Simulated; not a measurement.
# Y4Ge4Ti4, PBE: a self-consistent calculation at fixed positions

Program: an electronic-structure code (development build), plane waves with its own PAW datasets. The cell matches entry 1521601 of the Crystallography Open Database, at 1.034 times its volume per atom.

## Input

Lengths are in Å, energies in eV and positions fractional. Keys for the starting density, mixing and convergence are left out.

```yaml
crystal:
  lattice:
    - [4.09401228, 4.09401228, 0.0]
    - [4.09401228, -4.09401228, 0.0]
    - [0.0, 0.0, 7.71482186]
  atoms:
    - { symbol: "Y", position: [0.25, 0.0, 0.658] }
    - { symbol: "Y", position: [0.75, 0.5, 0.658] }
    - { symbol: "Y", position: [0.25, 0.5, 0.342] }
    - { symbol: "Y", position: [0.75, 0.0, 0.342] }
    - { symbol: Ge, position: [0.25, 0.0, 0.257] }
    - { symbol: Ge, position: [0.75, 0.5, 0.257] }
    - { symbol: Ge, position: [0.25, 0.5, 0.743] }
    - { symbol: Ge, position: [0.75, 0.0, 0.743] }
    - { symbol: Ti, position: [0.0, 0.75, 0.0] }
    - { symbol: Ti, position: [0.5, 0.25, 0.0] }
    - { symbol: Ti, position: [0.0, 0.25, 0.0] }
    - { symbol: Ti, position: [0.5, 0.75, 0.0] }
kpoints:
  mp_grid: { grid: [3, 3, 3], shift: [0.5, 0.5, 0.5] }
magnetization:
  spin_polarized: true
  magnetic_field: 200.15
scf:
  occupations: { method: fermi_dirac }
hamiltonian:
  pseudopotentials: { kind: paw }
  xc: pbe
basis:
  ecutwfc: 420
```

## Result

- Free energy: -42581.8793 eV per cell, -3548.4899 eV per atom (its zero depends on the PAW datasets)
- Energy extrapolated to zero smearing: -42581.7063 eV per cell
- Valence electrons: 148
- k-points at the start of the run: 6
- Spin: collinear
- Total spin moment of the cell: about 1.0 μB

Electrons near each atom are the smooth valence density's integral over a sphere (radii in Å: Y 1.40, Ge 1.40, Ti 1.40). The spheres may overlap, only waves up to 11 Å⁻¹ are summed, and the values aren't ionic charges. The spin moments are the program's own, from other spheres that don't overlap.

| Atom | Electrons | Spin moment, μB |
|---|---|---|
| Y 1 | 8.87 | -0.02 |
| Y 2 | 8.87 | -0.02 |
| Y 3 | 8.87 | -0.02 |
| Y 4 | 8.87 | -0.02 |
| Ge 5 | 13.12 | 0.00 |
| Ge 6 | 13.12 | 0.00 |
| Ge 7 | 13.12 | 0.00 |
| Ge 8 | 13.12 | 0.00 |
| Ti 9 | 10.78 | 0.24 |
| Ti 10 | 10.78 | 0.24 |
| Ti 11 | 10.78 | 0.24 |
| Ti 12 | 10.78 | 0.24 |

Long-wave Fourier components of the smooth valence density, as its integral over the cell times exp(-iG·r), in electrons:

| h k l | d, Å | Re | Im |
|---|---|---|---|
| 0 0 1 | 7.715 | 20.7 | 0.00 |
| 0 0 2 | 3.857 | -20.4 | 0.00 |
| 1 1 1 | 3.616 | -21.5 | 0.00 |
| 1 1 -1 | 3.616 | 21.5 | 0.00 |
| 1 -1 1 | 3.616 | -21.5 | 0.00 |
| 1 -1 -1 | 3.616 | 21.5 | 0.00 |
| 0 2 0 | 2.895 | 30.1 | 0.00 |
| 2 0 0 | 2.895 | -30.1 | 0.00 |
| 1 1 2 | 2.808 | -14.1 | 0.00 |
| 1 1 -2 | 2.808 | 14.1 | 0.00 |
| 1 -1 2 | 2.808 | -14.1 | 0.00 |
| 1 -1 -2 | 2.808 | 14.1 | 0.00 |
| 0 2 1 | 2.710 | -38.2 | 0.00 |
| 0 2 -1 | 2.710 | -38.2 | 0.00 |

This state isn't known to be the ground state.
